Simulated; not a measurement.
# S2F2Ce2, r2SCAN with spin-orbit coupling: a self-consistent calculation at fixed positions

Program: an electronic-structure code (development build), plane waves with its own PAW datasets. The cell is a known structure type with other elements put in, at an estimated volume. It was generated, and needn't be a real material.

## Input

Lengths are in Å, energies in eV and positions fractional. Keys for the starting density, mixing and convergence are left out.

```yaml
crystal:
  lattice:
    - [3.857639, 0.0, 0.0]
    - [0.0, 3.857639, 0.0]
    - [0.0, 0.0, 6.902893]
  atoms:
    - { symbol: S, position: [0.25, 0.25, 0.645] }
    - { symbol: S, position: [0.75, 0.75, 0.355] }
    - { symbol: F, position: [0.75, 0.25, 0.0] }
    - { symbol: F, position: [0.25, 0.75, 0.0] }
    - { symbol: Ce, position: [0.25, 0.25, 0.2295], spin: 1, spin_axis: [1.0, 0.0, 0.0] }
    - { symbol: Ce, position: [0.75, 0.75, 0.7705], spin: 1, spin_axis: [1.0, 0.0, 0.0] }
kpoints:
  mp_grid: { grid: [5, 5, 3], shift: [0.0, 0.0, 0.0] }
magnetization:
  noncollinear: true
  spin_orbit: true
scf:
  occupations: { method: fermi_dirac }
hamiltonian:
  pseudopotentials: { kind: paw_fr }
  xc: r2scan
basis:
  ecutwfc: 500
```

## Result

- Free energy: -16594.7480 eV per cell, -2765.7913 eV per atom (its zero depends on the PAW datasets)
- Energy extrapolated to zero smearing: -16594.7276 eV per cell
- Valence electrons: 50
- k-points at the start of the run: 75 (the crystal's symmetry wasn't imposed)
- Spin: spinor wavefunctions
- Total spin moment of the cell: about (1.9, 0.0, 0.0) μB

Electrons near each atom are the smooth valence density's integral over a sphere (radii in Å: S 1.32, F 0.96, Ce 1.40). The spheres may overlap, only waves up to 11 Å⁻¹ are summed, and the values aren't ionic charges. The spin moments are the program's own, under a smooth weight round each atom that overlaps its neighbours', so an atom can show some of a neighbour's spin and they needn't add up to the total.

| Atom | Electrons | Spin moment (x, y, z), μB |
|---|---|---|
| S 1 | 5.52 | -0.01, 0.00, 0.00 |
| S 2 | 5.52 | -0.01, 0.00, 0.00 |
| F 3 | 6.78 | 0.02, 0.00, 0.00 |
| F 4 | 6.78 | 0.02, 0.00, 0.00 |
| Ce 5 | 9.30 | 0.88, 0.00, 0.00 |
| Ce 6 | 9.30 | 0.88, 0.00, 0.00 |

Long-wave Fourier components of the smooth valence density, as its integral over the cell times exp(-iG·r), in electrons:

| h k l | d, Å | Re | Im |
|---|---|---|---|
| 0 0 1 | 6.903 | 9.41 | 0.00 |
| 0 0 2 | 3.451 | -1.01 | 0.00 |
| 0 1 1 | 3.368 | -5.70 | 0.00 |
| 0 1 -1 | 3.368 | 5.70 | 0.00 |
| 1 0 1 | 3.368 | -5.70 | 0.00 |
| 1 0 -1 | 3.368 | 5.70 | 0.00 |
| 1 1 0 | 2.728 | -1.83 | 0.00 |
| 1 -1 0 | 2.728 | 1.83 | 0.00 |
| 0 1 2 | 2.572 | -5.54 | 0.00 |
| 0 1 -2 | 2.572 | 5.54 | 0.00 |
| 1 0 2 | 2.572 | -5.54 | 0.00 |
| 1 0 -2 | 2.572 | 5.54 | 0.00 |
| 1 1 1 | 2.537 | 11.4 | 0.00 |
| 1 1 -1 | 2.537 | 11.4 | 0.00 |

This state isn't known to be the ground state. An open f shell has many self-consistent states, and a run often ends in a higher one.
